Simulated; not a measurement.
# Rh3BGd, r2SCAN +U: a self-consistent calculation at fixed positions

Program: an electronic-structure code (development build), plane waves with its own PAW datasets. The cell matches entry 1511167 of the Crystallography Open Database, at 1.048 times its volume per atom.

## Input

Lengths are in Å, energies in eV and positions fractional. Keys for the starting density, mixing and convergence are left out.

```yaml
crystal:
  lattice:
    - [4.24937539, 0.0, 0.0]
    - [0.0, 4.24937539, 0.0]
    - [0.0, 0.0, 4.24937539]
  atoms:
    - { symbol: Rh, position: [0.0, 0.5, 0.5], spin: 1.0 }
    - { symbol: Rh, position: [0.5, 0.0, 0.5], spin: 1.0 }
    - { symbol: Rh, position: [0.5, 0.5, 0.0], spin: 1.0 }
    - { symbol: B, position: [0.5, 0.5, 0.5] }
    - { symbol: Gd, position: [0.0, 0.0, 0.0], spin: 7.0 }
kpoints:
  mp_grid: { grid: [4, 4, 4], shift: [0.5, 0.5, 0.5] }
magnetization:
  spin_polarized: true
scf:
  occupations: { method: fermi_dirac }
hamiltonian:
  pseudopotentials: { kind: paw }
  xc: r2scan
  hubbard:
    projectors: all-electron-ortho-atomic
    sites:
      - { species: Gd, l: f, u_eff: 6.73 }
      - { species: Rh, l: d, u_eff: 0.98 }
basis:
  ecutwfc: 500
```

## Result

- Free energy: -28750.3950 eV per cell, -5750.0790 eV per atom (its zero depends on the PAW datasets)
- Energy extrapolated to zero smearing: -28750.3662 eV per cell
- Valence electrons: 72
- k-points at the start of the run: 4
- Spin: collinear
- Total spin moment of the cell: about 6.3 μB

Electrons near each atom are the smooth valence density's integral over a sphere (radii in Å: Rh 1.40, B 1.15, Gd 1.40). The spheres may overlap, only waves up to 11 Å⁻¹ are summed, and the values aren't ionic charges. The spin moments are the program's own, from other spheres that don't overlap.

| Atom | Electrons | Spin moment, μB |
|---|---|---|
| Rh 1 | 16.45 | -0.31 |
| Rh 2 | 16.45 | -0.31 |
| Rh 3 | 16.45 | -0.31 |
| B 4 | 3.25 | 0.03 |
| Gd 5 | 15.72 | 7.11 |

Long-wave Fourier components of the smooth valence density, as its integral over the cell times exp(-iG·r), in electrons:

| h k l | d, Å | Re | Im |
|---|---|---|---|
| 0 0 1 | 4.249 | -2.18 | 0.00 |
| 0 1 0 | 4.249 | -2.18 | 0.00 |
| 1 0 0 | 4.249 | -2.18 | 0.00 |
| 0 1 1 | 3.005 | 0.91 | 0.00 |
| 0 1 -1 | 3.005 | 0.91 | 0.00 |
| 1 0 1 | 3.005 | 0.91 | 0.00 |
| 1 0 -1 | 3.005 | 0.91 | 0.00 |
| 1 1 0 | 3.005 | 0.91 | 0.00 |
| 1 -1 0 | 3.005 | 0.91 | 0.00 |
| 1 1 1 | 2.453 | 33.9 | 0.00 |
| 1 1 -1 | 2.453 | 33.9 | 0.00 |
| 1 -1 1 | 2.453 | 33.9 | 0.00 |
| 1 -1 -1 | 2.453 | 33.9 | 0.00 |
| 0 0 2 | 2.125 | 29.5 | 0.00 |

This state isn't known to be the ground state.
